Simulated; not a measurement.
# Rh4As4, PBE: a self-consistent calculation at fixed positions

Program: an electronic-structure code (development build), plane waves with its own PAW datasets. The cell matches entry 9017395 of the Crystallography Open Database, at 0.994 times its volume per atom.

## Input

Lengths are in Å, energies in eV and positions fractional. Keys for the starting density, mixing and convergence are left out.

```yaml
crystal:
  lattice:
    - [5.609506, 0.0, 0.0]
    - [0.0, 3.573315, 0.0]
    - [0.0, 0.0, 5.988796]
  atoms:
    - { symbol: Rh, position: [0.05, 0.25, 0.21] }
    - { symbol: Rh, position: [0.45, 0.75, 0.71] }
    - { symbol: Rh, position: [0.55, 0.25, 0.29] }
    - { symbol: Rh, position: [0.95, 0.75, 0.79] }
    - { symbol: As, position: [0.21, 0.25, 0.58] }
    - { symbol: As, position: [0.29, 0.75, 0.08] }
    - { symbol: As, position: [0.71, 0.25, 0.92] }
    - { symbol: As, position: [0.79, 0.75, 0.42] }
kpoints:
  mp_grid: { grid: [3, 5, 3], shift: [0.0, 0.0, 0.5] }
magnetization:
  spin_polarized: false
scf:
  occupations: { method: fermi_dirac }
  lower_state_search: "off"
hamiltonian:
  pseudopotentials: { kind: paw }
  xc: pbe
basis:
  ecutwfc: 420
```

## Result

- Free energy: -45038.7016 eV per cell, -5629.8377 eV per atom (its zero depends on the PAW datasets)
- Energy extrapolated to zero smearing: -45038.6335 eV per cell
- Valence electrons: 128
- k-points at the start of the run: 12
- Spin: not polarised

Electrons near each atom are the smooth valence density's integral over a sphere (radii in Å: Rh 1.40, As 1.40). The spheres may overlap, only waves up to 11 Å⁻¹ are summed, and the values aren't ionic charges.

| Atom | Electrons |
|---|---|
| Rh 1 | 16.65 |
| Rh 2 | 16.65 |
| Rh 3 | 16.65 |
| Rh 4 | 16.65 |
| As 5 | 14.51 |
| As 6 | 14.51 |
| As 7 | 14.51 |
| As 8 | 14.51 |

Long-wave Fourier components of the smooth valence density, as its integral over the cell times exp(-iG·r), in electrons:

| h k l | d, Å | Re | Im |
|---|---|---|---|
| 1 0 1 | 4.094 | 2.07 | 0.00 |
| 1 0 -1 | 4.094 | 2.07 | 0.00 |
| 0 1 1 | 3.069 | -22.7 | 0.00 |
| 0 1 -1 | 3.069 | 22.7 | 0.00 |
| 0 0 2 | 2.994 | -16.1 | 0.00 |
| 2 0 0 | 2.805 | -0.85 | 0.00 |
| 1 1 1 | 2.692 | 28.5 | 0.00 |
| 1 1 -1 | 2.692 | 28.5 | 0.00 |
| 1 -1 1 | 2.692 | -28.5 | 0.00 |
| 1 -1 -1 | 2.692 | -28.5 | 0.00 |
| 1 0 2 | 2.642 | -35.6 | 0.00 |
| 1 0 -2 | 2.642 | 35.6 | 0.00 |
| 2 0 1 | 2.540 | -12.8 | 0.00 |
| 2 0 -1 | 2.540 | 12.8 | 0.00 |

This state isn't known to be the ground state.
